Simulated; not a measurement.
# Na6Co2O6, PBE: a self-consistent calculation at fixed positions

Program: an electronic-structure code (development build), plane waves with its own PAW datasets. The cell is strained, with displaced atoms. It was generated, and needn't be a real material.

## Input

Lengths are in Å, energies in eV and positions fractional. Keys for the starting density, mixing and convergence are left out.

```yaml
crystal:
  lattice:
    - [5.700103, 0.073142, 0.039316]
    - [0.561443, 5.95107, -0.041065]
    - [0.153585, 2.725409, 5.854583]
  atoms:
    - { symbol: Na, position: [0.4438, 0.268357, 0.737421] }
    - { symbol: Na, position: [0.597189, 0.729762, 0.287213] }
    - { symbol: Co, position: [0.345214, 0.20256, 0.292237] }
    - { symbol: Co, position: [0.656523, 0.803799, 0.697643] }
    - { symbol: Na, position: [0.859775, 0.243812, 0.036479] }
    - { symbol: Na, position: [0.115417, 0.785056, 0.974041] }
    - { symbol: O, position: [0.312603, 0.919361, 0.606975] }
    - { symbol: O, position: [0.684346, 0.091985, 0.361106] }
    - { symbol: O, position: [0.290503, 0.470767, 0.328828] }
    - { symbol: O, position: [0.765844, 0.503693, 0.629149] }
    - { symbol: O, position: [0.23601, 0.114115, 0.089606] }
    - { symbol: O, position: [0.7145, 0.901085, 0.911067] }
    - { symbol: Na, position: [0.013219, 0.755193, 0.447474] }
    - { symbol: Na, position: [0.892753, 0.236061, 0.561264] }
kpoints:
  mp_grid: { grid: [3, 4, 3], shift: [0.5, 0.5, 0.0] }
magnetization:
  spin_polarized: false
scf:
  occupations: { method: fermi_dirac }
  lower_state_search: "off"
hamiltonian:
  pseudopotentials: { kind: paw }
  xc: pbe
basis:
  ecutwfc: 420
```

## Result

- Free energy: -22574.4605 eV per cell, -1612.4615 eV per atom (its zero depends on the PAW datasets)
- Energy extrapolated to zero smearing: -22574.1612 eV per cell
- Valence electrons: 124
- k-points at the start of the run: 18
- Spin: not polarised

Electrons near each atom are the smooth valence density's integral over a sphere (radii in Å: Na 1.40, Co 1.39, O 0.95). The spheres may overlap, only waves up to 11 Å⁻¹ are summed, and the values aren't ionic charges.

| Atom | Electrons |
|---|---|
| Na 1 | 8.36 |
| Na 2 | 8.46 |
| Co 3 | 17.72 |
| Co 4 | 17.04 |
| Na 5 | 8.49 |
| Na 6 | 8.33 |
| O 7 | 5.52 |
| O 8 | 5.58 |
| O 9 | 5.64 |
| O 10 | 5.65 |
| O 11 | 5.62 |
| O 12 | 5.63 |
| Na 13 | 8.52 |
| Na 14 | 8.78 |

Long-wave Fourier components of the smooth valence density, as its integral over the cell times exp(-iG·r), in electrons:

| h k l | d, Å | Re | Im |
|---|---|---|---|
| 0 0 1 | 5.874 | -16.0 | -1.81 |
| 1 0 0 | 5.668 | -12.0 | 7.25 |
| 0 1 0 | 5.408 | 17.8 | -2.01 |
| 0 1 1 | 5.195 | -12.4 | -1.15 |
| 1 1 0 | 4.127 | -20.3 | 2.29 |
| 1 0 -1 | 4.099 | 29.5 | -5.08 |
| 1 0 1 | 4.059 | -15.9 | -5.26 |
| 1 1 1 | 4.010 | 16.1 | 1.49 |
| 1 -1 0 | 3.729 | 10.9 | -3.21 |
| 1 -1 -1 | 3.671 | 2.77 | 6.20 |
| 0 1 -1 | 3.346 | 20.6 | -3.20 |
| 0 1 2 | 3.196 | -0.88 | 3.73 |
| 1 1 -1 | 2.972 | 1.06 | -1.19 |
| 0 2 1 | 2.968 | -24.5 | 2.30 |

This state isn't known to be the ground state.
